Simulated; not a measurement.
# YSi6, PBE: a self-consistent calculation at fixed positions

Program: an electronic-structure code (development build), plane waves with its own PAW datasets. The cell is a known structure type with other elements put in, then strained and with its atoms displaced. It was generated, and needn't be a real material.

## Input

Lengths are in Å, energies in eV and positions fractional. Keys for the starting density, mixing and convergence are left out.

```yaml
crystal:
  lattice:
    - [4.924325, 0.021241, 0.031139]
    - [0.021241, 4.959496, -0.026175]
    - [0.031139, -0.026175, 4.917669]
  atoms:
    - { symbol: "Y", position: [0.003712, 0.000816, 0.989194] }
    - { symbol: Si, position: [0.235854, 0.492149, 0.501998] }
    - { symbol: Si, position: [0.517396, 0.211261, 0.509859] }
    - { symbol: Si, position: [0.78972, 0.509491, 0.504873] }
    - { symbol: Si, position: [0.515694, 0.80624, 0.50418] }
    - { symbol: Si, position: [0.493365, 0.495939, 0.191794] }
    - { symbol: Si, position: [0.499429, 0.496703, 0.788652] }
kpoints:
  mp_grid: { grid: [4, 4, 4], shift: [0.5, 0.0, 0.0] }
magnetization:
  spin_polarized: false
scf:
  occupations: { method: fermi_dirac }
  lower_state_search: "off"
hamiltonian:
  pseudopotentials: { kind: paw }
  xc: pbe
basis:
  ecutwfc: 420
```

## Result

- Free energy: -7646.6052 eV per cell, -1092.3722 eV per atom (its zero depends on the PAW datasets)
- Energy extrapolated to zero smearing: -7646.5303 eV per cell
- Valence electrons: 35
- k-points at the start of the run: 32
- Spin: not polarised

Electrons near each atom are the smooth valence density's integral over a sphere (radii in Å: Y 1.40, Si 1.40). The spheres may overlap, only waves up to 11 Å⁻¹ are summed, and the values aren't ionic charges.

| Atom | Electrons |
|---|---|
| Y 1 | 8.65 |
| Si 2 | 5.14 |
| Si 3 | 5.19 |
| Si 4 | 4.95 |
| Si 5 | 4.88 |
| Si 6 | 4.85 |
| Si 7 | 5.31 |

Long-wave Fourier components of the smooth valence density, as its integral over the cell times exp(-iG·r), in electrons:

| h k l | d, Å | Re | Im |
|---|---|---|---|
| 0 1 0 | 4.959 | -0.94 | -0.24 |
| 1 0 0 | 4.924 | -1.56 | 0.15 |
| 0 0 1 | 4.917 | -0.91 | 1.00 |
| 0 1 -1 | 3.510 | 7.39 | -0.30 |
| 1 1 0 | 3.509 | 7.74 | 0.23 |
| 1 0 1 | 3.502 | 7.72 | -0.27 |
| 1 -1 0 | 3.479 | 8.03 | -0.04 |
| 0 1 1 | 3.473 | 7.43 | 0.29 |
| 1 0 -1 | 3.457 | 7.83 | -0.65 |
| 1 -1 1 | 2.862 | 6.11 | 0.25 |
| 1 1 1 | 2.858 | 6.22 | 0.12 |
| 1 1 -1 | 2.854 | 6.15 | -0.62 |
| 1 -1 -1 | 2.818 | 5.71 | -0.47 |
| 0 2 0 | 2.480 | 5.69 | 0.13 |

This state isn't known to be the ground state.
